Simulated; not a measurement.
# FeAlCl5, r2SCAN: a self-consistent calculation at fixed positions

Program: an electronic-structure code (development build), plane waves with its own PAW datasets. The cell is a known structure type with other elements put in, at an estimated volume. It was generated, and needn't be a real material.

## Input

Lengths are in Å, energies in eV and positions fractional. Keys for the starting density, mixing and convergence are left out.

```yaml
crystal:
  lattice:
    - [0.0, 0.0, 4.494821]
    - [4.693256, -3.918786, 2.247411]
    - [4.693256, 3.918786, -2.247411]
  atoms:
    - { symbol: Fe, position: [0.0, 0.0, 0.0] }
    - { symbol: Al, position: [0.0, 0.5, 0.5] }
    - { symbol: Cl, position: [0.0, 0.742, 0.742] }
    - { symbol: Cl, position: [0.0, 0.258, 0.258] }
    - { symbol: Cl, position: [0.5, 0.5, 0.5] }
    - { symbol: Cl, position: [0.709, 0.791, 0.209] }
    - { symbol: Cl, position: [0.291, 0.209, 0.791] }
kpoints:
  mp_grid: { grid: [5, 3, 3], shift: [0.0, 0.5, 0.5] }
magnetization:
  spin_polarized: false
scf:
  occupations: { method: fermi_dirac, width: 0.012 }
  lower_state_search: "off"
hamiltonian:
  pseudopotentials: { kind: paw }
  xc: r2scan
basis:
  ecutwfc: 500
```

## Result

- Free energy: -10449.7674 eV per cell, -1492.8239 eV per atom (its zero depends on the PAW datasets)
- Energy extrapolated to zero smearing: -10449.7674 eV per cell
- Valence electrons: 54
- k-points at the start of the run: 16
- Spin: not polarised

Electrons near each atom are the smooth valence density's integral over a sphere (radii in Å: Fe 1.40, Al 1.40, Cl 1.28). The spheres may overlap, only waves up to 11 Å⁻¹ are summed, and the values aren't ionic charges.

| Atom | Electrons |
|---|---|
| Fe 1 | 14.82 |
| Al 2 | 2.57 |
| Cl 3 | 6.30 |
| Cl 4 | 6.30 |
| Cl 5 | 6.38 |
| Cl 6 | 6.23 |
| Cl 7 | 6.23 |

Long-wave Fourier components of the smooth valence density, as its integral over the cell times exp(-iG·r), in electrons:

| h k l | d, Å | Re | Im |
|---|---|---|---|
| 0 0 1 | 6.016 | 9.00 | 0.00 |
| 0 1 0 | 6.016 | 9.00 | 0.00 |
| 0 1 1 | 4.693 | 19.7 | 0.00 |
| 1 0 -1 | 4.054 | 6.63 | 0.00 |
| 1 1 0 | 4.054 | 6.63 | 0.00 |
| 0 1 -1 | 3.919 | 19.5 | 0.00 |
| 1 0 0 | 3.899 | 15.8 | 0.00 |
| 1 1 -1 | 3.899 | 15.8 | 0.00 |
| 0 0 2 | 3.008 | 2.08 | 0.00 |
| 0 2 0 | 3.008 | 2.08 | 0.00 |
| 1 0 -2 | 2.999 | -0.59 | 0.00 |
| 1 1 1 | 2.999 | -0.59 | 0.00 |
| 1 2 0 | 2.999 | -0.59 | 0.00 |
| 1 -1 -1 | 2.999 | -0.59 | 0.00 |

This state isn't known to be the ground state.
